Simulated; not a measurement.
# Cd4AsB, a composed functional: a self-consistent calculation at fixed positions

Program: an electronic-structure code (development build), plane waves with its own PAW datasets. The cell is a known structure type with other elements put in, then strained and with its atoms displaced. It was generated, and needn't be a real material.

## Input

Lengths are in Å, energies in eV and positions fractional. Keys for the starting density, mixing and convergence are left out.

```yaml
crystal:
  lattice:
    - [0.007796, 5.878408, -0.003292]
    - [5.92714, 0.007796, 0.002984]
    - [2.965191, 2.945614, -4.48466]
  atoms:
    - { symbol: Cd, position: [0.403353, 0.291976, 0.73985] }
    - { symbol: Cd, position: [0.712961, 0.139521, 0.266071] }
    - { symbol: Cd, position: [0.857164, 0.974746, 0.736058] }
    - { symbol: Cd, position: [0.029928, 0.59285, 0.257621] }
    - { symbol: As, position: [0.006908, 0.00708, 0.9909] }
    - { symbol: B, position: [0.741513, 0.247168, 0.50096] }
kpoints:
  mp_grid: { grid: [4, 4, 4], shift: [0.5, 0.0, 0.5] }
magnetization:
  spin_polarized: false
scf:
  occupations: { method: fermi_dirac }
  lower_state_search: "off"
hamiltonian:
  pseudopotentials: { kind: paw }
  xc: { exchange: r2scan, correlation: pbe }
basis:
  ecutwfc: 500
```

## Result

- Free energy: -38082.5355 eV per cell, -6347.0893 eV per atom (its zero depends on the PAW datasets)
- Energy extrapolated to zero smearing: -38082.5295 eV per cell
- Valence electrons: 98
- k-points at the start of the run: 32
- Spin: not polarised

Electrons near each atom are the smooth valence density's integral over a sphere (radii in Å: Cd 1.40, As 1.40, B 1.15). The spheres may overlap, only waves up to 11 Å⁻¹ are summed, and the values aren't ionic charges.

| Atom | Electrons |
|---|---|
| Cd 1 | 19.24 |
| Cd 2 | 19.23 |
| Cd 3 | 19.19 |
| Cd 4 | 19.12 |
| As 5 | 15.26 |
| B 6 | 3.68 |

Long-wave Fourier components of the smooth valence density, as its integral over the cell times exp(-iG·r), in electrons:

| h k l | d, Å | Re | Im |
|---|---|---|---|
| 0 1 0 | 4.947 | 21.9 | -20.5 |
| 0 1 1 | 4.943 | 21.2 | 20.0 |
| 1 0 1 | 4.919 | 22.2 | -20.5 |
| 1 0 0 | 4.914 | 22.0 | 18.8 |
| 0 0 1 | 4.484 | 5.17 | 0.71 |
| 1 1 1 | 4.179 | 4.14 | -0.14 |
| 1 -1 0 | 4.168 | 4.90 | 1.36 |
| 1 1 2 | 3.058 | 12.1 | -43.9 |
| 1 1 0 | 3.057 | 12.3 | 44.1 |
| 1 -1 1 | 3.055 | 12.5 | 45.0 |
| 1 -1 -1 | 3.051 | 11.6 | -46.0 |
| 0 2 1 | 2.964 | -24.9 | -0.86 |
| 2 0 1 | 2.939 | -23.9 | -0.10 |
| 0 1 -1 | 2.670 | 0.81 | -9.89 |

This state isn't known to be the ground state.
